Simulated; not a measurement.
# Cl3Fe2Hg, PBE: a self-consistent calculation at fixed positions

Program: an electronic-structure code (development build), plane waves with its own PAW datasets. The cell is a crystal's, with a point defect. It was generated, and needn't be a real material.

## Input

Lengths are in Å, energies in eV and positions fractional. Keys for the starting density, mixing and convergence are left out.

```yaml
crystal:
  lattice:
    - [-0.036381, 5.361936, -0.11334]
    - [5.471667, -0.036381, 0.167242]
    - [2.549591, 2.776667, -5.391201]
  atoms:
    - { symbol: Cl, position: [0.602672, 0.147304, 0.249162] }
    - { symbol: Cl, position: [0.862621, 0.858784, 0.742009] }
    - { symbol: Cl, position: [0.136194, 0.605997, 0.274454] }
    - { symbol: Fe, position: [0.756704, 0.266656, 0.498062] }
    - { symbol: Fe, position: [0.245203, 0.753898, 0.496185] }
    - { symbol: Hg, position: [0.004404, 0.997883, 0.006615] }
  symmetry: { detect: false, time_reversal: true }
kpoints:
  mp_grid: { grid: [4, 4, 4], shift: [0.5, 0.0, 0.5] }
magnetization:
  spin_polarized: true
scf:
  occupations: { method: fermi_dirac }
  lower_state_search: "off"
hamiltonian:
  pseudopotentials: { kind: paw }
  xc: pbe
total_charge: 1
basis:
  ecutwfc: 420
```

## Result

- Free energy: -26017.9290 eV per cell, -4336.3215 eV per atom (its zero depends on the PAW datasets)
- Energy extrapolated to zero smearing: -26017.8104 eV per cell
- Valence electrons: 72
- k-points at the start of the run: 32
- Spin: collinear
- Total spin moment of the cell: about 0.1 μB

Electrons near each atom are the smooth valence density's integral over a sphere (radii in Å: Cl 1.28, Fe 1.40, Hg 1.40). The spheres may overlap, only waves up to 11 Å⁻¹ are summed, and the values aren't ionic charges. The spin moments are the program's own, from other spheres that don't overlap.

| Atom | Electrons | Spin moment, μB |
|---|---|---|
| Cl 1 | 6.25 | 0.01 |
| Cl 2 | 6.25 | 0.03 |
| Cl 3 | 6.32 | 0.01 |
| Fe 4 | 15.03 | -3.04 |
| Fe 5 | 15.32 | 2.96 |
| Hg 6 | 18.55 | 0.01 |

Long-wave Fourier components of the smooth valence density, as its integral over the cell times exp(-iG·r), in electrons:

| h k l | d, Å | Re | Im |
|---|---|---|---|
| 0 0 1 | 5.407 | -12.2 | -6.76 |
| 0 1 0 | 5.001 | 17.9 | 3.47 |
| 1 0 1 | 4.882 | 9.56 | 3.57 |
| 0 1 1 | 4.761 | 12.8 | 3.02 |
| 1 0 0 | 4.724 | 19.9 | 2.65 |
| 1 -1 0 | 3.848 | -14.8 | -2.66 |
| 1 1 1 | 3.804 | -5.77 | -1.09 |
| 1 -1 1 | 3.249 | 37.0 | 12.0 |
| 1 1 0 | 3.130 | 35.0 | 9.12 |
| 0 1 -1 | 3.097 | 17.3 | -2.89 |
| 1 1 2 | 3.092 | 35.8 | -12.6 |
| 1 0 2 | 3.050 | 13.2 | -3.18 |
| 1 -1 -1 | 3.032 | 36.0 | -9.60 |
| 1 0 -1 | 2.935 | 14.0 | -2.32 |

This state isn't known to be the ground state.
